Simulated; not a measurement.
# EuFCl, PBE: a self-consistent calculation at fixed positions

Program: an electronic-structure code (development build), plane waves with its own PAW datasets. The system is an isolated atom, molecule or cluster in a periodic box.

## Input

Lengths are in Å, energies in eV and positions fractional. Keys for the starting density, mixing and convergence are left out.

```yaml
crystal:
  lattice:
    - [17.701549, 0.0, 0.0]
    - [0.0, 17.701549, 0.0]
    - [0.0, 0.0, 17.701549]
  atoms:
    - { symbol: Eu, position: [0.5, 0.5, 0.5] }
    - { symbol: F, position: [0.5, 0.5, 0.647710684] }
    - { symbol: Cl, position: [0.5, 0.5, 0.32896579] }
kpoints:
  mp_grid: { grid: [1, 1, 1], shift: [0.0, 0.0, 0.0] }
magnetization:
  spin_polarized: false
scf:
  occupations: { method: fermi_dirac }
  lower_state_search: "off"
hamiltonian:
  pseudopotentials: { kind: paw }
  xc: pbe
total_charge: 1
basis:
  ecutwfc: 420
```

## Result

- Free energy: -10641.8084 eV per cell, -3547.2695 eV per atom (its zero depends on the PAW datasets)
- Energy extrapolated to zero smearing: -10641.3177 eV per cell
- Valence electrons: 30
- k-points at the start of the run: 1
- Spin: not polarised

Electrons near each atom are the smooth valence density's integral over a sphere (radii in Å: Eu 1.40, F 0.96, Cl 1.28). The spheres may overlap, only waves up to 11 Å⁻¹ are summed, and the values aren't ionic charges.

| Atom | Electrons |
|---|---|
| Eu 1 | 14.44 |
| F 2 | 6.50 |
| Cl 3 | 5.97 |

Long-wave Fourier components of the smooth valence density, as its integral over the cell times exp(-iG·r), in electrons:

| h k l | d, Å | Re | Im |
|---|---|---|---|
| 0 0 1 | 17.701 | -22.9 | -0.34 |
| 0 1 0 | 17.701 | -29.6 | 0.00 |
| 1 0 0 | 17.701 | -29.6 | 0.00 |
| 0 1 1 | 12.517 | 22.6 | 0.26 |
| 0 1 -1 | 12.517 | 22.6 | -0.26 |
| 1 0 1 | 12.517 | 22.6 | 0.26 |
| 1 0 -1 | 12.517 | 22.6 | -0.26 |
| 1 1 0 | 12.517 | 29.1 | 0.00 |
| 1 -1 0 | 12.517 | 29.1 | 0.00 |
| 1 1 1 | 10.220 | -22.3 | -0.18 |
| 1 1 -1 | 10.220 | -22.3 | 0.18 |
| 1 -1 1 | 10.220 | -22.3 | -0.18 |
| 1 -1 -1 | 10.220 | -22.3 | 0.18 |
| 0 0 2 | 8.851 | 8.87 | -1.20 |

This state isn't known to be the ground state.
